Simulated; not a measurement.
# Cl2K2Ti2O, HSE06: a self-consistent calculation at fixed positions

Program: an electronic-structure code (development build), plane waves with its own PAW datasets. The cell is a known structure type with other elements put in, at an estimated volume. It was generated, and needn't be a real material.

## Input

Lengths are in Å, energies in eV and positions fractional. Keys for the starting density, mixing and convergence are left out.

```yaml
crystal:
  lattice:
    - [0.0, 4.374249, 0.0]
    - [4.374249, 0.0, 0.0]
    - [2.187124, 2.187124, -8.72086]
  atoms:
    - { symbol: Cl, position: [0.12149, 0.12149, 0.75702] }
    - { symbol: Cl, position: [0.87851, 0.87851, 0.24298] }
    - { symbol: K, position: [0.3188, 0.3188, 0.3624] }
    - { symbol: K, position: [0.6812, 0.6812, 0.6376] }
    - { symbol: Ti, position: [0.5, 0.0, 0.0] }
    - { symbol: Ti, position: [0.0, 0.5, 0.0] }
    - { symbol: O, position: [0.5, 0.5, 0.0] }
kpoints:
  mp_grid: { grid: [3, 3, 1], shift: [0, 0, 0] }
magnetization:
  spin_polarized: false
scf:
  occupations: { method: fermi_dirac }
hamiltonian:
  pseudopotentials: { kind: paw }
  xc: hse06
basis:
  ecutwfc: 420
```

## Result

The hybrid ran on the mesh above. Its free energy and density were then corrected to a 4×4×2 mesh, by adding the change that a PBE run showed between the two meshes.

- Free energy: -10806.5082 eV per cell, -1543.7869 eV per atom (its zero depends on the PAW datasets)
- Valence electrons: 62
- k-points at the start of the run: 4
- Spin: not polarised

Electrons near each atom are the smooth valence density's integral over a sphere (radii in Å: Cl 1.28, K 1.40, Ti 1.40, O 0.95). The spheres may overlap, only waves up to 11 Å⁻¹ are summed, and the values aren't ionic charges.

| Atom | Electrons |
|---|---|
| Cl 1 | 6.19 |
| Cl 2 | 6.19 |
| K 3 | 7.84 |
| K 4 | 7.84 |
| Ti 5 | 10.70 |
| Ti 6 | 10.70 |
| O 7 | 5.68 |

Long-wave Fourier components of the smooth valence density, as its integral over the cell times exp(-iG·r), in electrons:

| h k l | d, Å | Re | Im |
|---|---|---|---|
| 0 0 1 | 8.721 | 18.1 | 0.00 |
| 0 0 2 | 4.360 | 11.4 | 0.00 |
| 0 1 0 | 4.243 | -3.30 | 0.00 |
| 0 1 1 | 4.243 | -3.30 | 0.00 |
| 1 0 0 | 4.243 | -3.30 | 0.00 |
| 1 0 1 | 4.243 | -3.30 | 0.00 |
| 0 1 2 | 3.495 | 0.55 | 0.00 |
| 0 1 -1 | 3.495 | 0.54 | 0.00 |
| 1 0 2 | 3.495 | 0.55 | 0.00 |
| 1 0 -1 | 3.495 | 0.54 | 0.00 |
| 1 1 1 | 3.093 | 7.37 | 0.00 |
| 1 -1 0 | 3.093 | 7.39 | 0.00 |
| 1 1 0 | 2.915 | -15.9 | 0.00 |
| 1 1 2 | 2.915 | -15.9 | 0.00 |

This state isn't known to be the ground state.
